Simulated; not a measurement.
# Er4InGe4Ir2, r2SCAN: a self-consistent calculation at fixed positions

Program: an electronic-structure code (development build), plane waves with its own PAW datasets. The cell is a known structure type with other elements put in, then strained and with its atoms displaced. It was generated, and needn't be a real material.

## Input

Lengths are in Å, energies in eV and positions fractional. Keys for the starting density, mixing and convergence are left out.

```yaml
crystal:
  lattice:
    - [0.051039, 4.115666, 0.008944]
    - [7.503489, -1.964523, 0.068133]
    - [2.107546, 0.012787, -6.504415]
  atoms:
    - { symbol: Er, position: [0.407628, 0.805985, 0.429275] }
    - { symbol: Er, position: [0.645675, 0.211589, 0.610533] }
    - { symbol: Er, position: [0.309927, 0.682841, 0.951077] }
    - { symbol: Er, position: [0.633531, 0.279743, 0.047975] }
    - { symbol: In, position: [0.025797, 0.019234, 0.007076] }
    - { symbol: Ge, position: [0.175068, 0.375166, 0.712646] }
    - { symbol: Ge, position: [0.791173, 0.590144, 0.273416] }
    - { symbol: Ge, position: [0.097669, 0.116356, 0.328282] }
    - { symbol: Ge, position: [0.943404, 0.850029, 0.688998] }
    - { symbol: Ir, position: [0.179869, 0.438755, 0.365397] }
    - { symbol: Ir, position: [0.709472, 0.556783, 0.656049] }
kpoints:
  mp_grid: { grid: [5, 3, 3], shift: [0.5, 0.5, 0.0] }
magnetization:
  spin_polarized: false
scf:
  occupations: { method: fermi_dirac }
  lower_state_search: standard
hamiltonian:
  pseudopotentials: { kind: paw }
  xc: r2scan
basis:
  ecutwfc: 500
```

## Result

- Free energy: -95112.5039 eV per cell, -8646.5913 eV per atom (its zero depends on the PAW datasets)
- Energy extrapolated to zero smearing: -95111.7940 eV per cell
- Valence electrons: 191
- k-points at the start of the run: 23
- Spin: not polarised

Electrons near each atom are the smooth valence density's integral over a sphere (radii in Å: Er 1.40, In 1.40, Ge 1.40, Ir 1.40). The spheres may overlap, only waves up to 11 Å⁻¹ are summed, and the values aren't ionic charges.

| Atom | Electrons |
|---|---|
| Er 1 | 20.21 |
| Er 2 | 20.39 |
| Er 3 | 20.14 |
| Er 4 | 20.20 |
| In 5 | 11.71 |
| Ge 6 | 13.92 |
| Ge 7 | 13.62 |
| Ge 8 | 13.32 |
| Ge 9 | 13.45 |
| Ir 10 | 16.57 |
| Ir 11 | 16.51 |

Long-wave Fourier components of the smooth valence density, as its integral over the cell times exp(-iG·r), in electrons:

| h k l | d, Å | Re | Im |
|---|---|---|---|
| 0 1 0 | 7.183 | -20.2 | -4.24 |
| 0 0 1 | 6.524 | -18.1 | 5.42 |
| 0 1 1 | 5.763 | 2.33 | -5.10 |
| 0 1 -1 | 4.240 | 3.45 | -0.03 |
| 1 0 0 | 3.982 | -3.32 | -1.38 |
| 1 -1 0 | 3.930 | -8.41 | -1.09 |
| 0 2 1 | 3.640 | -16.2 | -23.4 |
| 0 2 0 | 3.592 | -24.4 | -4.28 |
| 1 0 1 | 3.525 | -9.25 | -5.15 |
| 1 -1 -1 | 3.501 | -5.33 | -7.05 |
| 0 1 2 | 3.374 | -12.6 | 2.66 |
| 1 0 -1 | 3.285 | 11.0 | -1.15 |
| 0 0 2 | 3.262 | 8.34 | -3.27 |
| 1 -1 1 | 3.246 | 2.44 | -6.54 |

This state isn't known to be the ground state.
